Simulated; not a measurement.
# Ga2Zn2Te4, r2SCAN: a self-consistent calculation at fixed positions

Program: an electronic-structure code (development build), plane waves with its own PAW datasets. The cell is a known structure type with other elements put in, then strained and with its atoms displaced. It was generated, and needn't be a real material.

## Input

Lengths are in Å, energies in eV and positions fractional. Keys for the starting density, mixing and convergence are left out.

```yaml
crystal:
  lattice:
    - [-0.001098, 6.298363, -0.225703]
    - [6.301266, -0.001098, 0.197888]
    - [2.955095, 3.371029, -6.281021]
  atoms:
    - { symbol: Ga, position: [0.538797, 0.513434, 0.996127] }
    - { symbol: Ga, position: [0.264553, 0.728018, 0.523264] }
    - { symbol: Zn, position: [0.008057, 0.961677, 0.01546] }
    - { symbol: Zn, position: [0.787226, 0.260811, 0.464331] }
    - { symbol: Te, position: [0.425605, 0.430155, 0.688559] }
    - { symbol: Te, position: [0.6275, 0.107186, 0.235706] }
    - { symbol: Te, position: [0.845804, 0.865544, 0.744363] }
    - { symbol: Te, position: [0.212936, 0.613111, 0.238371] }
kpoints:
  mp_grid: { grid: [4, 3, 3], shift: [0.0, 0.0, 0.0] }
magnetization:
  spin_polarized: false
scf:
  occupations: { method: tetrahedron }
  lower_state_search: "off"
hamiltonian:
  pseudopotentials: { kind: paw }
  xc: r2scan
basis:
  ecutwfc: 500
```

## Result

- Free energy: -42211.0217 eV per cell, -5276.3777 eV per atom (its zero depends on the PAW datasets)
- Valence electrons: 114
- k-points at the start of the run: 19
- Spin: not polarised

Electrons near each atom are the smooth valence density's integral over a sphere (radii in Å: Ga 1.40, Zn 1.40, Te 1.40). The spheres may overlap, only waves up to 11 Å⁻¹ are summed, and the values aren't ionic charges.

| Atom | Electrons |
|---|---|
| Ga 1 | 12.27 |
| Ga 2 | 12.13 |
| Zn 3 | 10.95 |
| Zn 4 | 11.06 |
| Te 5 | 14.21 |
| Te 6 | 14.13 |
| Te 7 | 14.19 |
| Te 8 | 14.25 |

Long-wave Fourier components of the smooth valence density, as its integral over the cell times exp(-iG·r), in electrons:

| h k l | d, Å | Re | Im |
|---|---|---|---|
| 0 0 1 | 6.246 | -3.11 | -2.36 |
| 1 0 1 | 5.783 | -3.38 | 5.99 |
| 0 1 0 | 5.766 | -6.37 | 8.98 |
| 0 1 1 | 5.484 | -2.51 | 0.22 |
| 1 0 0 | 5.461 | -9.68 | 2.72 |
| 1 1 1 | 4.454 | -0.70 | -3.01 |
| 1 -1 0 | 4.441 | 2.25 | 10.1 |
| 1 -1 1 | 3.792 | 37.5 | 34.0 |
| 1 1 2 | 3.637 | 41.5 | -45.8 |
| 1 1 0 | 3.616 | 45.1 | 35.8 |
| 1 0 2 | 3.591 | -3.70 | 4.18 |
| 0 1 -1 | 3.577 | 11.3 | 6.91 |
| 1 -1 -1 | 3.468 | 24.6 | -46.6 |
| 0 1 2 | 3.377 | 1.08 | 2.81 |

This state isn't known to be the ground state.
